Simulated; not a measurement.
# Ga5UCo, PBE: a self-consistent calculation at fixed positions

Program: an electronic-structure code (development build), plane waves with its own PAW datasets. The cell matches entry 1527879 of the Crystallography Open Database, at 1.021 times its volume per atom.

## Input

Lengths are in Å, energies in eV and positions fractional. Keys for the starting density, mixing and convergence are left out.

```yaml
crystal:
  lattice:
    - [4.262264, 0.0, 0.0]
    - [0.0, 4.262264, 0.0]
    - [0.0, 0.0, 6.769478]
  atoms:
    - { symbol: Ga, position: [0.0, 0.5, 0.3048] }
    - { symbol: Ga, position: [0.5, 0.0, 0.3048] }
    - { symbol: Ga, position: [0.0, 0.5, 0.6952] }
    - { symbol: Ga, position: [0.5, 0.0, 0.6952] }
    - { symbol: U, position: [0.0, 0.0, 0.0] }
    - { symbol: Co, position: [0.0, 0.0, 0.5] }
    - { symbol: Ga, position: [0.5, 0.5, 0.0] }
kpoints:
  mp_grid: { grid: [4, 4, 3], shift: [0.5, 0.5, 0.5] }
magnetization:
  spin_polarized: false
scf:
  occupations: { method: fermi_dirac }
  lower_state_search: "off"
hamiltonian:
  pseudopotentials: { kind: paw }
  xc: pbe
basis:
  ecutwfc: 420
```

## Result

- Free energy: -38134.0456 eV per cell, -5447.7208 eV per atom (its zero depends on the PAW datasets)
- Energy extrapolated to zero smearing: -38133.9306 eV per cell
- Valence electrons: 96
- k-points at the start of the run: 6
- Spin: not polarised

Electrons near each atom are the smooth valence density's integral over a sphere (radii in Å: Ga 1.40, U 1.40, Co 1.39). The spheres may overlap, only waves up to 11 Å⁻¹ are summed, and the values aren't ionic charges.

| Atom | Electrons |
|---|---|
| Ga 1 | 12.18 |
| Ga 2 | 12.18 |
| Ga 3 | 12.18 |
| Ga 4 | 12.18 |
| U 5 | 10.96 |
| Co 6 | 16.94 |
| Ga 7 | 12.07 |

Long-wave Fourier components of the smooth valence density, as the integral over the cell of the density times exp(-iG·r), in electrons:

| h k l | d, Å | Re | Im |
|---|---|---|---|
| 0 0 1 | 6.769 | -8.64 | 0.00 |
| 0 1 0 | 4.262 | 12.5 | 0.00 |
| 1 0 0 | 4.262 | 12.5 | 0.00 |
| 0 1 1 | 3.607 | -16.7 | 0.00 |
| 0 1 -1 | 3.607 | -16.7 | 0.00 |
| 1 0 1 | 3.607 | -16.7 | 0.00 |
| 1 0 -1 | 3.607 | -16.7 | 0.00 |
| 0 0 2 | 3.385 | -0.17 | 0.00 |
| 1 1 0 | 3.014 | -9.31 | 0.00 |
| 1 -1 0 | 3.014 | -9.31 | 0.00 |
| 1 1 1 | 2.753 | 12.8 | 0.00 |
| 1 1 -1 | 2.753 | 12.8 | 0.00 |
| 1 -1 1 | 2.753 | 12.8 | 0.00 |
| 1 -1 -1 | 2.753 | 12.8 | 0.00 |

This state isn't known to be the ground state. Spin polarisation was switched off, and a magnetic state may lie much lower.
